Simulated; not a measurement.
# Cs2Gd2Mn2S6, a composed functional: a self-consistent calculation at fixed positions

Program: an electronic-structure code (development build), plane waves with its own PAW datasets. The cell is a known structure type with other elements put in, then strained and with its atoms displaced. It was generated, and needn't be a real material.

## Input

Lengths are in Å, energies in eV and positions fractional. Keys for the starting density, mixing and convergence are left out.

```yaml
crystal:
  lattice:
    - [4.117643, -0.133625, -0.010481]
    - [2.307442, -7.913835, 0.016421]
    - [0.027562, 0.030616, -10.657086]
  atoms:
    - { symbol: Cs, position: [0.811964, 0.511335, 0.737296] }
    - { symbol: Cs, position: [0.27058, 0.475241, 0.266565] }
    - { symbol: Gd, position: [0.994799, 0.992259, 0.00965] }
    - { symbol: Gd, position: [0.021055, 0.998582, 0.502193] }
    - { symbol: Mn, position: [0.46602, 0.075305, 0.744408] }
    - { symbol: Mn, position: [0.533305, 0.923914, 0.252527] }
    - { symbol: S, position: [0.338525, 0.237334, 0.93934] }
    - { symbol: S, position: [0.58132, 0.796603, 0.438271] }
    - { symbol: S, position: [0.577267, 0.754979, 0.051565] }
    - { symbol: S, position: [0.355701, 0.266541, 0.541344] }
    - { symbol: S, position: [0.015842, 0.900739, 0.751839] }
    - { symbol: S, position: [0.943497, 0.107578, 0.231627] }
kpoints:
  mp_grid: { grid: [5, 3, 2], shift: [0.0, 0.5, 0.0] }
magnetization:
  spin_polarized: false
scf:
  occupations: { method: fermi_dirac }
  lower_state_search: "off"
hamiltonian:
  pseudopotentials: { kind: paw }
  xc:
    exchange: { pbe: { weight: 1.0, kappa: 0.946, mu: 0.2587 } }
    correlation: pbesol
basis:
  ecutwfc: 420
```

## Result

- Free energy: -43549.7080 eV per cell, -3629.1423 eV per atom (its zero depends on the PAW datasets)
- Energy extrapolated to zero smearing: -43548.9238 eV per cell
- Valence electrons: 120
- k-points at the start of the run: 16
- Spin: not polarised

Electrons near each atom are the smooth valence density's integral over a sphere (radii in Å: Cs 1.40, Gd 1.40, Mn 1.40, S 1.32). The spheres may overlap, only waves up to 11 Å⁻¹ are summed, and the values aren't ionic charges.

| Atom | Electrons |
|---|---|
| Cs 1 | 6.70 |
| Cs 2 | 6.69 |
| Gd 3 | 15.88 |
| Gd 4 | 15.87 |
| Mn 5 | 14.23 |
| Mn 6 | 14.34 |
| S 7 | 5.26 |
| S 8 | 5.48 |
| S 9 | 5.28 |
| S 10 | 5.24 |
| S 11 | 5.36 |
| S 12 | 5.37 |

Long-wave Fourier components of the smooth valence density, as its integral over the cell times exp(-iG·r), in electrons:

| h k l | d, Å | Re | Im |
|---|---|---|---|
| 0 0 1 | 10.657 | -1.59 | -1.12 |
| 0 1 0 | 7.835 | 52.9 | -0.10 |
| 0 1 -1 | 6.330 | -10.8 | 2.26 |
| 0 1 1 | 6.295 | 12.3 | -0.18 |
| 0 0 2 | 5.328 | -3.33 | -2.04 |
| 0 1 -2 | 4.418 | 9.69 | 2.86 |
| 0 1 2 | 4.394 | 8.90 | -1.37 |
| 1 1 0 | 4.041 | -3.74 | -1.08 |
| 0 2 0 | 3.917 | 35.5 | 4.73 |
| 1 0 0 | 3.916 | -0.59 | -3.30 |
| 1 1 1 | 3.783 | -2.53 | -2.40 |
| 1 1 -1 | 3.774 | 5.51 | 3.69 |
| 0 2 -1 | 3.684 | -16.3 | -2.28 |
| 1 0 1 | 3.683 | 2.65 | 4.93 |

This state isn't known to be the ground state.
